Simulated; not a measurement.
# Rh3Pa, PBE: a self-consistent calculation at fixed positions

Program: an electronic-structure code (development build), plane waves with its own PAW datasets. The cell is strained, with displaced atoms. It was generated, and needn't be a real material.

## Input

Lengths are in Å, energies in eV and positions fractional. Keys for the starting density, mixing and convergence are left out.

```yaml
crystal:
  lattice:
    - [4.096023, -0.001803, -0.001105]
    - [-0.001803, 4.099873, 0.001438]
    - [-0.001105, 0.001438, 4.094197]
  atoms:
    - { symbol: Rh, position: [0.017141, 0.450974, 0.509601] }
    - { symbol: Rh, position: [0.475255, 0.978551, 0.467079] }
    - { symbol: Rh, position: [0.435563, 0.480947, 0.996142] }
    - { symbol: Pa, position: [0.994861, 0.006449, 0.957308] }
kpoints:
  mp_grid: { grid: [5, 5, 5], shift: [0.0, 0.5, 0.0] }
magnetization:
  spin_polarized: false
scf:
  occupations: { method: fermi_dirac }
  lower_state_search: "off"
hamiltonian:
  pseudopotentials: { kind: paw }
  xc: pbe
basis:
  ecutwfc: 420
```

## Result

- Free energy: -32859.4458 eV per cell, -8214.8615 eV per atom (its zero depends on the PAW datasets)
- Energy extrapolated to zero smearing: -32859.3779 eV per cell
- Valence electrons: 64
- k-points at the start of the run: 63
- Spin: not polarised

Electrons near each atom are the smooth valence density's integral over a sphere (radii in Å: Rh 1.40, Pa 1.40). The spheres may overlap, only waves up to 11 Å⁻¹ are summed, and the values aren't ionic charges.

| Atom | Electrons |
|---|---|
| Rh 1 | 16.44 |
| Rh 2 | 16.34 |
| Rh 3 | 16.41 |
| Pa 4 | 9.97 |

Long-wave Fourier components of the smooth valence density, as its integral over the cell times exp(-iG·r), in electrons:

| h k l | d, Å | Re | Im |
|---|---|---|---|
| 0 1 0 | 4.100 | -5.25 | -4.13 |
| 1 0 0 | 4.096 | -4.69 | -8.43 |
| 0 0 1 | 4.094 | -5.81 | 0.38 |
| 1 -1 0 | 2.899 | -5.56 | 7.25 |
| 0 1 1 | 2.898 | -5.74 | -1.45 |
| 1 0 -1 | 2.897 | -5.39 | -5.02 |
| 1 1 0 | 2.896 | -6.77 | 0.06 |
| 0 1 -1 | 2.896 | -6.87 | 2.16 |
| 1 0 1 | 2.895 | -5.78 | 2.37 |
| 1 -1 -1 | 2.367 | 26.9 | -2.83 |
| 1 -1 1 | 2.365 | 26.1 | 1.51 |
| 1 1 1 | 2.365 | 25.4 | 10.2 |
| 1 1 -1 | 2.364 | 26.3 | 6.16 |
| 0 2 0 | 2.050 | 20.7 | 7.34 |

This state isn't known to be the ground state.
